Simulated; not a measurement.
# Rh4ZrFe, a composed functional: a self-consistent calculation at fixed positions

Program: an electronic-structure code (development build), plane waves with its own PAW datasets. The cell is a known structure type with other elements put in, at an estimated volume. It was generated, and needn't be a real material.

## Input

Lengths are in Å, energies in eV and positions fractional. Keys for the starting density, mixing and convergence are left out.

```yaml
crystal:
  lattice:
    - [0.0, 3.480808, 3.480808]
    - [3.480808, 0.0, 3.480808]
    - [3.480808, 3.480808, 0.0]
  atoms:
    - { symbol: Rh, position: [0.625, 0.625, 0.625] }
    - { symbol: Rh, position: [0.125, 0.625, 0.625] }
    - { symbol: Rh, position: [0.625, 0.625, 0.125] }
    - { symbol: Rh, position: [0.625, 0.125, 0.625] }
    - { symbol: Zr, position: [0.0, 0.0, 0.0] }
    - { symbol: Fe, position: [0.25, 0.25, 0.25] }
kpoints:
  mp_grid: { grid: [5, 5, 5], shift: [0.0, 0.0, 0.0] }
magnetization:
  spin_polarized: false
scf:
  occupations: { method: fermi_dirac }
  lower_state_search: "off"
hamiltonian:
  pseudopotentials: { kind: paw }
  xc: { exchange: { pbe: 0.77, rpbe: 0.23 }, correlation: pbe }
basis:
  ecutwfc: 420
```

## Result

- Free energy: -34284.8536 eV per cell, -5714.1423 eV per atom (its zero depends on the PAW datasets)
- Energy extrapolated to zero smearing: -34284.6663 eV per cell
- Valence electrons: 96
- k-points at the start of the run: 10
- Spin: not polarised

Electrons near each atom are the smooth valence density's integral over a sphere (radii in Å: Rh 1.40, Zr 1.40, Fe 1.40). The spheres may overlap, only waves up to 11 Å⁻¹ are summed, and the values aren't ionic charges.

| Atom | Electrons |
|---|---|
| Rh 1 | 16.86 |
| Rh 2 | 16.86 |
| Rh 3 | 16.86 |
| Rh 4 | 16.86 |
| Zr 5 | 10.13 |
| Fe 6 | 15.47 |

Long-wave Fourier components of the smooth valence density, as its integral over the cell times exp(-iG·r), in electrons:

| h k l | d, Å | Re | Im |
|---|---|---|---|
| 0 1 0 | 4.019 | -10.5 | 5.23 |
| 1 0 0 | 4.019 | -10.5 | 5.23 |
| 0 0 1 | 4.019 | -10.5 | 5.23 |
| 1 1 1 | 4.019 | -10.5 | -5.23 |
| 0 1 1 | 3.481 | -5.44 | 0.00 |
| 1 0 1 | 3.481 | -5.44 | 0.00 |
| 1 1 0 | 3.481 | -5.44 | 0.00 |
| 1 -1 0 | 2.461 | 14.4 | 0.00 |
| 0 1 -1 | 2.461 | 14.4 | 0.00 |
| 1 0 -1 | 2.461 | 14.4 | 0.00 |
| 1 2 1 | 2.461 | 14.4 | 0.00 |
| 2 1 1 | 2.461 | 14.4 | 0.00 |
| 1 1 2 | 2.461 | 14.4 | 0.00 |
| 0 2 1 | 2.099 | 13.6 | 18.9 |

This state isn't known to be the ground state.
